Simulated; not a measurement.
# Sn2Au2Ce2, BLYP: a self-consistent calculation at fixed positions

Program: an electronic-structure code (development build), plane waves with its own PAW datasets. The cell is a known structure type with other elements put in, at an estimated volume. It was generated, and needn't be a real material.

## Input

Lengths are in Å, energies in eV and positions fractional. Keys for the starting density, mixing and convergence are left out.

```yaml
crystal:
  lattice:
    - [4.71632245, 0.0, 0.0]
    - [-2.35816123, 4.08445708, 0.0]
    - [0.0, 0.0, 7.79139457]
  atoms:
    - { symbol: Sn, position: [0.3333, 0.6667, 0.48] }
    - { symbol: Sn, position: [0.6666, 0.3333, 0.98] }
    - { symbol: Au, position: [0.3333, 0.6667, 0.046] }
    - { symbol: Au, position: [0.6666, 0.3333, 0.546] }
    - { symbol: Ce, position: [0.0, 0.0, 0.0] }
    - { symbol: Ce, position: [0.0, 0.0, 0.5] }
kpoints:
  mp_grid: { grid: [5, 5, 3], shift: [0.0, 0.0, 0.0] }
magnetization:
  spin_polarized: false
scf:
  occupations: { method: fermi_dirac }
  lower_state_search: "off"
hamiltonian:
  pseudopotentials: { kind: paw }
  xc: blyp
basis:
  ecutwfc: 420
```

## Result

- Free energy: -51618.0334 eV per cell, -8603.0056 eV per atom (its zero depends on the PAW datasets)
- Energy extrapolated to zero smearing: -51617.8403 eV per cell
- Valence electrons: 90
- k-points at the start of the run: 24
- Spin: not polarised

Electrons near each atom are the smooth valence density's integral over a sphere (radii in Å: Sn 1.40, Au 1.40, Ce 1.40). The spheres may overlap, only waves up to 11 Å⁻¹ are summed, and the values aren't ionic charges.

| Atom | Electrons |
|---|---|
| Sn 1 | 12.69 |
| Sn 2 | 12.69 |
| Au 3 | 18.17 |
| Au 4 | 18.17 |
| Ce 5 | 9.79 |
| Ce 6 | 9.79 |

Long-wave Fourier components of the smooth valence density, as its integral over the cell times exp(-iG·r), in electrons:

| h k l | d, Å | Re | Im |
|---|---|---|---|
| 0 1 0 | 4.085 | -11.0 | 0.00 |
| 1 0 0 | 4.085 | -11.0 | -0.01 |
| 1 -1 0 | 4.085 | -11.0 | -0.01 |
| 0 0 2 | 3.896 | 56.2 | -10.5 |
| 0 1 1 | 3.618 | 8.70 | 6.21 |
| 0 1 -1 | 3.618 | -8.70 | 6.21 |
| 1 0 1 | 3.618 | -8.70 | -6.21 |
| 1 0 -1 | 3.618 | 8.70 | -6.21 |
| 1 -1 1 | 3.618 | 8.70 | 6.21 |
| 1 -1 -1 | 3.618 | -8.70 | 6.21 |
| 0 1 2 | 2.819 | -8.33 | 4.08 |
| 0 1 -2 | 2.819 | -8.33 | -4.08 |
| 1 0 2 | 2.819 | -8.34 | 4.07 |
| 1 0 -2 | 2.819 | -8.33 | -4.08 |

This state isn't known to be the ground state.
